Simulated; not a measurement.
# Ba2Ir2In8, PBE: a self-consistent calculation at fixed positions

Program: an electronic-structure code (development build), plane waves with its own PAW datasets. The cell matches entry 4305632 of the Crystallography Open Database, at 1.044 times its volume per atom.

## Input

Lengths are in Å, energies in eV and positions fractional. Keys for the starting density, mixing and convergence are left out.

```yaml
crystal:
  lattice:
    - [8.765778, 0.0, 0.0]
    - [0.0, 4.45876, 0.0]
    - [0.0, 0.0, 8.019642]
  atoms:
    - { symbol: Ba, position: [0.25, 0.0, 0.60801] }
    - { symbol: Ba, position: [0.75, 0.0, 0.39199] }
    - { symbol: Ir, position: [0.25, 0.0, 0.18371] }
    - { symbol: Ir, position: [0.75, 0.0, 0.81629] }
    - { symbol: In, position: [0.06853, 0.5, 0.2991] }
    - { symbol: In, position: [0.43147, 0.5, 0.2991] }
    - { symbol: In, position: [0.56853, 0.5, 0.7009] }
    - { symbol: In, position: [0.93147, 0.5, 0.7009] }
    - { symbol: In, position: [0.25, 0.5, 0.94534] }
    - { symbol: In, position: [0.75, 0.5, 0.05466] }
    - { symbol: In, position: [0.0, 0.0, 0.0] }
    - { symbol: In, position: [0.5, 0.0, 0.0] }
kpoints:
  mp_grid: { grid: [2, 4, 3], shift: [0.5, 0.5, 0.5] }
magnetization:
  spin_polarized: false
scf:
  occupations: { method: fermi_dirac }
  lower_state_search: "off"
hamiltonian:
  pseudopotentials: { kind: paw }
  xc: pbe
basis:
  ecutwfc: 420
```

## Result

- Free energy: -80556.9789 eV per cell, -6713.0816 eV per atom (its zero depends on the PAW datasets)
- Energy extrapolated to zero smearing: -80556.9240 eV per cell
- Valence electrons: 158
- k-points at the start of the run: 4
- Spin: not polarised

Electrons near each atom are the smooth valence density's integral over a sphere (radii in Å: Ba 1.40, Ir 1.40, In 1.40). The spheres may overlap, only waves up to 11 Å⁻¹ are summed, and the values aren't ionic charges.

| Atom | Electrons |
|---|---|
| Ba 1 | 7.39 |
| Ba 2 | 7.39 |
| Ir 3 | 15.93 |
| Ir 4 | 15.93 |
| In 5 | 11.44 |
| In 6 | 11.44 |
| In 7 | 11.44 |
| In 8 | 11.44 |
| In 9 | 11.48 |
| In 10 | 11.48 |
| In 11 | 11.56 |
| In 12 | 11.56 |

Long-wave Fourier components of the smooth valence density, as its integral over the cell times exp(-iG·r), in electrons:

| h k l | d, Å | Re | Im |
|---|---|---|---|
| 0 0 1 | 8.020 | 31.4 | 0.00 |
| 1 0 1 | 5.917 | -28.1 | 0.00 |
| 1 0 -1 | 5.917 | 28.1 | 0.00 |
| 0 1 0 | 4.459 | -1.40 | 0.00 |
| 2 0 0 | 4.383 | -12.3 | 0.00 |
| 0 0 2 | 4.010 | -12.2 | 0.00 |
| 0 1 1 | 3.897 | 14.4 | 0.00 |
| 0 1 -1 | 3.897 | 14.4 | 0.00 |
| 2 0 1 | 3.846 | -8.42 | 0.00 |
| 2 0 -1 | 3.846 | -8.42 | 0.00 |
| 1 0 2 | 3.646 | -6.65 | 0.00 |
| 1 0 -2 | 3.646 | 6.65 | 0.00 |
| 1 1 1 | 3.561 | -7.85 | 0.00 |
| 1 1 -1 | 3.561 | 7.85 | 0.00 |

This state isn't known to be the ground state.
